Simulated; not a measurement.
# Li2N2O6, r2SCAN: a self-consistent calculation at fixed positions

Program: an electronic-structure code (development build), plane waves with its own PAW datasets. The cell is disordered. It was generated, and needn't be a real material.

## Input

Lengths are in Å, energies in eV and positions fractional. Keys for the starting density, mixing and convergence are left out.

```yaml
crystal:
  lattice:
    - [4.572961, -0.0979, -0.103777]
    - [-0.357546, 4.503547, -0.037228]
    - [-0.784101, -0.381135, 5.256247]
  atoms:
    - { symbol: Li, position: [0.329404, 0.043165, 0.190833] }
    - { symbol: Li, position: [0.367775, 0.511615, 0.843263] }
    - { symbol: "N", position: [0.94619, 0.199541, 0.435209] }
    - { symbol: "N", position: [0.530955, 0.57357, 0.31414] }
    - { symbol: O, position: [0.236107, 0.952065, 0.625886] }
    - { symbol: O, position: [0.913121, 0.618827, 0.569318] }
    - { symbol: O, position: [0.837983, 0.313467, 0.805523] }
    - { symbol: O, position: [0.965796, 0.597356, 0.111614] }
    - { symbol: O, position: [0.658583, 0.941974, 0.597006] }
    - { symbol: O, position: [0.787249, 0.953294, 0.990707] }
kpoints:
  mp_grid: { grid: [4, 4, 4], shift: [0.0, 0.5, 0.5] }
magnetization:
  spin_polarized: false
scf:
  occupations: { method: fermi_dirac }
  lower_state_search: "off"
hamiltonian:
  pseudopotentials: { kind: paw }
  xc: r2scan
basis:
  ecutwfc: 500
```

## Result

- Free energy: -4559.9325 eV per cell, -455.9932 eV per atom (its zero depends on the PAW datasets)
- Energy extrapolated to zero smearing: -4559.8260 eV per cell
- Valence electrons: 52
- k-points at the start of the run: 32
- Spin: not polarised

Electrons near each atom are the smooth valence density's integral over a sphere (radii in Å: Li 1.40, N 1.02, O 0.95). The spheres may overlap, only waves up to 11 Å⁻¹ are summed, and the values aren't ionic charges.

| Atom | Electrons |
|---|---|
| Li 1 | 2.42 |
| Li 2 | 2.38 |
| N 3 | 4.10 |
| N 4 | 4.17 |
| O 5 | 5.28 |
| O 6 | 5.22 |
| O 7 | 5.24 |
| O 8 | 5.23 |
| O 9 | 5.21 |
| O 10 | 5.24 |

Long-wave Fourier components of the smooth valence density, as its integral over the cell times exp(-iG·r), in electrons:

| h k l | d, Å | Re | Im |
|---|---|---|---|
| 0 0 1 | 5.233 | -5.11 | 5.09 |
| 1 0 0 | 4.481 | 8.29 | 10.9 |
| 0 1 0 | 4.478 | 2.25 | 4.21 |
| 1 0 -1 | 3.745 | 3.56 | 0.29 |
| 0 1 -1 | 3.557 | -4.83 | -5.34 |
| 1 -1 0 | 3.364 | -4.49 | 0.82 |
| 0 1 1 | 3.266 | -0.75 | 3.36 |
| 1 0 1 | 3.141 | -1.43 | 3.43 |
| 1 1 0 | 3.002 | -3.19 | -2.71 |
| 1 -1 -1 | 2.921 | 1.49 | 6.69 |
| 1 1 -1 | 2.827 | 0.41 | 5.73 |
| 1 -1 1 | 2.747 | -0.91 | -2.84 |
| 0 0 2 | 2.616 | 3.18 | -6.77 |
| 1 0 -2 | 2.455 | 7.34 | 8.82 |

This state isn't known to be the ground state.
